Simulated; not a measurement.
# HgSr, PBE with spin-orbit coupling: a self-consistent calculation at fixed positions

Program: an electronic-structure code (development build), plane waves with its own PAW datasets. The cell is strained, with displaced atoms. It was generated, and needn't be a real material.

## Input

Lengths are in Å, energies in eV and positions fractional. Keys for the starting density, mixing and convergence are left out.

```yaml
crystal:
  lattice:
    - [3.875271, 0.03163, 0.011847]
    - [0.03163, 3.761507, 0.00336]
    - [0.011847, 0.00336, 3.809954]
  atoms:
    - { symbol: Hg, position: [0.002687, 0.993215, 0.99957] }
    - { symbol: Sr, position: [0.501467, 0.494588, 0.500585] }
kpoints:
  mp_grid: { grid: [5, 5, 5], shift: [0.0, 0.5, 0.5] }
magnetization:
  noncollinear: true
  spin_orbit: true
scf:
  occupations: { method: fermi_dirac }
hamiltonian:
  pseudopotentials: { kind: paw_fr }
  xc: pbe
basis:
  ecutwfc: 420
```

## Result

- Free energy: -17399.9577 eV per cell, -8699.9789 eV per atom (its zero depends on the PAW datasets)
- Energy extrapolated to zero smearing: -17399.9403 eV per cell
- Valence electrons: 30
- k-points at the start of the run: 63
- Spin: spinor wavefunctions, with every site's spin moment under 0.01 μB

Electrons near each atom are the smooth valence density's integral over a sphere (radii in Å: Hg 1.40, Sr 1.40). The spheres may overlap, only waves up to 11 Å⁻¹ are summed, and the values aren't ionic charges.

| Atom | Electrons |
|---|---|
| Hg 1 | 18.66 |
| Sr 2 | 8.09 |

Long-wave Fourier components of the smooth valence density, as its integral over the cell times exp(-iG·r), in electrons:

| h k l | d, Å | Re | Im |
|---|---|---|---|
| 1 0 0 | 3.875 | 8.97 | -0.20 |
| 0 0 1 | 3.810 | 8.92 | 0.06 |
| 0 1 0 | 3.761 | 8.86 | 0.43 |
| 1 0 1 | 2.725 | 15.5 | -0.21 |
| 1 1 0 | 2.721 | 15.5 | 0.39 |
| 1 0 -1 | 2.708 | 15.4 | -0.24 |
| 0 1 1 | 2.679 | 15.2 | 0.63 |
| 1 -1 0 | 2.677 | 15.2 | -0.84 |
| 0 1 -1 | 2.674 | 15.2 | 0.60 |
| 1 1 1 | 2.220 | 5.96 | 0.19 |
| 1 1 -1 | 2.209 | 5.93 | 0.12 |
| 1 -1 1 | 2.193 | 5.87 | -0.36 |
| 1 -1 -1 | 2.187 | 5.85 | -0.43 |
| 2 0 0 | 1.937 | 9.44 | -0.29 |

This state isn't known to be the ground state.
